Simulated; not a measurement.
# Mn2Cs2S4, r2SCAN +U: a self-consistent calculation at fixed positions

Program: an electronic-structure code (development build), plane waves with its own PAW datasets. The cell is a known structure type with other elements put in, at an estimated volume. It was generated, and needn't be a real material.

## Input

Lengths are in Å, energies in eV and positions fractional. Keys for the starting density, mixing and convergence are left out.

```yaml
crystal:
  lattice:
    - [3.65158165, 6.00583954, 0.0]
    - [3.65158165, -6.00583954, 0.0]
    - [2.26849337, 0.0, -5.34422839]
  atoms:
    - { symbol: Mn, position: [0.9967, 0.0033, 0.75] }
    - { symbol: Mn, position: [0.0033, 0.9967, 0.25] }
    - { symbol: Cs, position: [0.3547, 0.6453, 0.75] }
    - { symbol: Cs, position: [0.6453, 0.3547, 0.25] }
    - { symbol: S, position: [0.28, 0.08, 0.908] }
    - { symbol: S, position: [0.92, 0.72, 0.592] }
    - { symbol: S, position: [0.72, 0.92, 0.092] }
    - { symbol: S, position: [0.08, 0.28, 0.408] }
kpoints:
  mp_grid: { grid: [3, 3, 4], shift: [0.0, 0.0, 0.5] }
magnetization:
  spin_polarized: false
scf:
  occupations: { method: methfessel_paxton, width: 0.1929 }
  lower_state_search: "off"
hamiltonian:
  pseudopotentials: { kind: paw }
  xc: r2scan
  hubbard:
    projectors: all-electron-ortho-atomic
    sites: [{ species: Mn, l: d, u_eff: 5.85 }]
basis:
  ecutwfc: 500
```

## Result

- Free energy: -22800.3776 eV per cell, -2850.0472 eV per atom (its zero depends on the PAW datasets)
- Energy extrapolated to zero smearing: -22800.3776 eV per cell
- Valence electrons: 72
- k-points at the start of the run: 12
- Spin: not polarised

Electrons near each atom are the smooth valence density's integral over a sphere (radii in Å: Mn 1.40, Cs 1.40, S 1.32). The spheres may overlap, only waves up to 11 Å⁻¹ are summed, and the values aren't ionic charges.

| Atom | Electrons |
|---|---|
| Mn 1 | 14.73 |
| Mn 2 | 14.73 |
| Cs 3 | 6.69 |
| Cs 4 | 6.69 |
| S 5 | 5.46 |
| S 6 | 5.46 |
| S 7 | 5.46 |
| S 8 | 5.46 |

Eigenvalues of the Hubbard occupation matrices (for one spin):

- Mn 1 3d: 0.19 0.28 0.29 0.98 0.99
- Mn 2 3d: 0.19 0.28 0.29 0.98 0.99

Long-wave Fourier components of the smooth valence density, as its integral over the cell times exp(-iG·r), in electrons:

| h k l | d, Å | Re | Im |
|---|---|---|---|
| 1 -1 0 | 6.006 | 29.6 | 0.00 |
| 0 1 0 | 5.866 | 25.5 | 0.00 |
| 1 0 0 | 5.866 | 25.5 | 0.00 |
| 0 1 1 | 4.861 | -2.74 | 0.00 |
| 1 0 1 | 4.861 | 2.74 | 0.00 |
| 1 -1 1 | 3.992 | -1.85 | 0.00 |
| 1 -1 -1 | 3.992 | 1.85 | 0.00 |
| 1 -2 0 | 3.440 | 27.3 | 0.00 |
| 2 -1 0 | 3.440 | 27.3 | 0.00 |
| 0 1 -1 | 3.413 | 13.1 | 0.00 |
| 1 0 -1 | 3.413 | -13.1 | 0.00 |
| 1 1 0 | 3.361 | 21.4 | 0.00 |
| 1 -2 -1 | 3.198 | 4.59 | 0.00 |
| 2 -1 1 | 3.198 | -4.59 | 0.00 |

This state isn't known to be the ground state.
